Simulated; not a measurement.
# Te16Au8Cl8, a composed functional: a self-consistent calculation at fixed positions

Program: an electronic-structure code (development build), plane waves with its own PAW datasets. The cell is strained, with displaced atoms. It was generated, and needn't be a real material.

## Input

Lengths are in Å, energies in eV and positions fractional. Keys for the starting density, mixing and convergence are left out.

```yaml
crystal:
  lattice:
    - [6.026952, 5.920876, 0.047408]
    - [10.178316, -6.056441, 0.052069]
    - [3.997044, -0.048831, -8.841911]
  atoms:
    - { symbol: Te, position: [0.818218, 0.557365, 0.935317] }
    - { symbol: Te, position: [0.292865, 0.068556, 0.918866] }
    - { symbol: Te, position: [0.510168, 0.303959, 0.950917] }
    - { symbol: Te, position: [0.01356, 0.79054, 0.976826] }
    - { symbol: Te, position: [0.63188, 0.851628, 0.449173] }
    - { symbol: Te, position: [0.096779, 0.358395, 0.44748] }
    - { symbol: Te, position: [0.886904, 0.109624, 0.480813] }
    - { symbol: Te, position: [0.360969, 0.580144, 0.442768] }
    - { symbol: Te, position: [0.971864, 0.206631, 0.055907] }
    - { symbol: Te, position: [0.47519, 0.691928, 0.021956] }
    - { symbol: Te, position: [0.700023, 0.936607, 0.037516] }
    - { symbol: Te, position: [0.2183, 0.471876, 0.042207] }
    - { symbol: Te, position: [0.635099, 0.414169, 0.531068] }
    - { symbol: Te, position: [0.133942, 0.933899, 0.527497] }
    - { symbol: Te, position: [0.881712, 0.6396, 0.552168] }
    - { symbol: Te, position: [0.379904, 0.165439, 0.552821] }
    - { symbol: Au, position: [0.643767, 0.482846, 0.774807] }
    - { symbol: Au, position: [0.156658, 0.991985, 0.741426] }
    - { symbol: Au, position: [0.912962, 0.766934, 0.751726] }
    - { symbol: Au, position: [0.43396, 0.233105, 0.744744] }
    - { symbol: Au, position: [0.554253, 0.742242, 0.244468] }
    - { symbol: Au, position: [0.069578, 0.262344, 0.255411] }
    - { symbol: Au, position: [0.845405, 0.991788, 0.262597] }
    - { symbol: Au, position: [0.320919, 0.503401, 0.242973] }
    - { symbol: Cl, position: [0.834538, 0.180546, 0.772559] }
    - { symbol: Cl, position: [0.368557, 0.688257, 0.750559] }
    - { symbol: Cl, position: [0.604079, 0.926714, 0.738644] }
    - { symbol: Cl, position: [0.087508, 0.429985, 0.761546] }
    - { symbol: Cl, position: [0.883847, 0.592621, 0.244144] }
    - { symbol: Cl, position: [0.377428, 0.070166, 0.23641] }
    - { symbol: Cl, position: [0.691188, 0.319966, 0.211935] }
    - { symbol: Cl, position: [0.129896, 0.805881, 0.238127] }
kpoints:
  mp_grid: { grid: [3, 2, 2], shift: [0.0, 0.5, 0.0] }
magnetization:
  spin_polarized: false
scf:
  occupations: { method: cold, width: 0.0711 }
  lower_state_search: "off"
hamiltonian:
  pseudopotentials: { kind: paw }
  xc: { exchange: { rpw86: 0.26, pbe: 0.74 }, correlation: lyp }
basis:
  ecutwfc: 420
```

## Result

- Free energy: -225754.1906 eV per cell, -7054.8185 eV per atom (its zero depends on the PAW datasets)
- Energy extrapolated to zero smearing: -225754.1878 eV per cell
- Valence electrons: 464
- k-points at the start of the run: 6
- Spin: not polarised

Electrons near each atom are the smooth valence density's integral over a sphere (radii in Å: Te 1.40, Au 1.40, Cl 1.28). The spheres may overlap, only waves up to 11 Å⁻¹ are summed, and the values aren't ionic charges.

| Atom | Electrons |
|---|---|
| Te 1 | 13.97 |
| Te 2 | 14.17 |
| Te 3 | 14.11 |
| Te 4 | 14.00 |
| Te 5 | 13.99 |
| Te 6 | 14.05 |
| Te 7 | 14.10 |
| Te 8 | 14.13 |
| Te 9 | 14.01 |
| Te 10 | 13.99 |
| Te 11 | 13.96 |
| Te 12 | 14.09 |
| Te 13 | 14.03 |
| Te 14 | 14.20 |
| Te 15 | 13.94 |
| Te 16 | 14.09 |
| Au 17 | 17.88 |
| Au 18 | 17.90 |
| Au 19 | 17.84 |
| Au 20 | 18.12 |
| Au 21 | 17.83 |
| Au 22 | 17.94 |
| Au 23 | 17.76 |
| Au 24 | 18.01 |
| Cl 25 | 6.17 |
| Cl 26 | 6.17 |
| Cl 27 | 6.18 |
| Cl 28 | 6.18 |
| Cl 29 | 6.18 |
| Cl 30 | 6.16 |
| Cl 31 | 6.18 |
| Cl 32 | 6.17 |

Long-wave Fourier components of the smooth valence density, as its integral over the cell times exp(-iG·r), in electrons:

| h k l | d, Å | Re | Im |
|---|---|---|---|
| 0 1 0 | 10.919 | -5.30 | -1.19 |
| 0 0 1 | 8.866 | 3.36 | 3.75 |
| 0 1 1 | 8.201 | -2.34 | 17.1 |
| 1 0 0 | 7.978 | 5.45 | 0.27 |
| 1 1 0 | 7.044 | -2.35 | 1.24 |
| 1 1 1 | 6.979 | -7.85 | 3.87 |
| 1 0 1 | 6.692 | -11.7 | -8.76 |
| 0 1 -1 | 6.047 | -13.8 | -1.26 |
| 1 -1 0 | 5.971 | 68.3 | 2.58 |
| 0 2 0 | 5.459 | 4.20 | -1.28 |
| 0 2 1 | 5.440 | -7.45 | 1.30 |
| 1 0 -1 | 5.381 | -1.91 | 10.3 |
| 1 2 1 | 5.307 | -9.33 | 7.87 |
| 1 -1 -1 | 4.961 | -133 | -4.01 |

This state isn't known to be the ground state.
